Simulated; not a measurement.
# Cu6P2S8, a composed functional: a self-consistent calculation at fixed positions

Program: an electronic-structure code (development build), plane waves with its own PAW datasets. The cell matches entry 8104123 of the Crystallography Open Database, at 1.041 times its volume per atom.

## Input

Lengths are in Å, energies in eV and positions fractional. Keys for the starting density, mixing and convergence are left out.

```yaml
crystal:
  lattice:
    - [7.38072351, 0.0, 0.0]
    - [0.0, 6.4248997, 0.0]
    - [0.0, 0.0, 6.15720821]
  atoms:
    - { symbol: Cu, position: [0.74561, 0.17836, 0.0873] }
    - { symbol: Cu, position: [0.75439, 0.82164, 0.5873] }
    - { symbol: Cu, position: [0.25439, 0.17836, 0.0873] }
    - { symbol: Cu, position: [0.24561, 0.82164, 0.5873] }
    - { symbol: P, position: [0.0, 0.32341, 0.5999] }
    - { symbol: P, position: [0.5, 0.67659, 0.0999] }
    - { symbol: Cu, position: [0.0, 0.64755, 0.09834] }
    - { symbol: Cu, position: [0.5, 0.35245, 0.59834] }
    - { symbol: S, position: [0.0, 0.31751, 0.2584] }
    - { symbol: S, position: [0.5, 0.68249, 0.7584] }
    - { symbol: S, position: [0.0, 0.6281, 0.7176] }
    - { symbol: S, position: [0.5, 0.3719, 0.2176] }
    - { symbol: S, position: [0.73302, 0.832, 0.2102] }
    - { symbol: S, position: [0.76698, 0.168, 0.7102] }
    - { symbol: S, position: [0.26698, 0.832, 0.2102] }
    - { symbol: S, position: [0.23302, 0.168, 0.7102] }
kpoints:
  mp_grid: { grid: [3, 3, 3], shift: [0.0, 0.0, 0.5] }
magnetization:
  spin_polarized: false
scf:
  occupations: { method: fermi_dirac }
  lower_state_search: "off"
hamiltonian:
  pseudopotentials: { kind: paw }
  xc:
    exchange: { pbe: { weight: 1.0, kappa: 0.906, mu: 0.1139 } }
    correlation: pbesol
basis:
  ecutwfc: 420
```

## Result

- Free energy: -48053.9351 eV per cell, -3003.3709 eV per atom (its zero depends on the PAW datasets)
- Energy extrapolated to zero smearing: -48053.9342 eV per cell
- Valence electrons: 172
- k-points at the start of the run: 8
- Spin: not polarised

Electrons near each atom are the smooth valence density's integral over a sphere (radii in Å: Cu 1.40, P 1.39, S 1.32). The spheres may overlap, only waves up to 11 Å⁻¹ are summed, and the values aren't ionic charges.

| Atom | Electrons |
|---|---|
| Cu 1 | 18.65 |
| Cu 2 | 18.65 |
| Cu 3 | 18.65 |
| Cu 4 | 18.65 |
| P 5 | 5.35 |
| P 6 | 5.35 |
| Cu 7 | 18.56 |
| Cu 8 | 18.56 |
| S 9 | 5.53 |
| S 10 | 5.53 |
| S 11 | 5.51 |
| S 12 | 5.51 |
| S 13 | 5.49 |
| S 14 | 5.49 |
| S 15 | 5.49 |
| S 16 | 5.49 |

Long-wave Fourier components of the smooth valence density, as its integral over the cell times exp(-iG·r), in electrons:

| h k l | d, Å | Re | Im |
|---|---|---|---|
| 0 1 0 | 6.425 | 4.91 | 0.00 |
| 1 1 0 | 4.846 | 0.00 | 19.8 |
| 1 -1 0 | 4.846 | 0.00 | -19.8 |
| 1 0 1 | 4.728 | 18.2 | -13.3 |
| 1 0 -1 | 4.728 | 18.2 | 13.3 |
| 0 1 1 | 4.445 | -12.2 | -22.4 |
| 0 1 -1 | 4.445 | 12.2 | -22.4 |
| 1 1 1 | 3.808 | -13.5 | 9.07 |
| 1 1 -1 | 3.808 | -13.5 | -9.07 |
| 1 -1 1 | 3.808 | -13.5 | 9.07 |
| 1 -1 -1 | 3.808 | -13.5 | -9.07 |
| 2 0 0 | 3.690 | -26.6 | 0.00 |
| 0 2 0 | 3.212 | -57.7 | 0.00 |
| 2 1 0 | 3.200 | -57.4 | 0.00 |

This state isn't known to be the ground state.
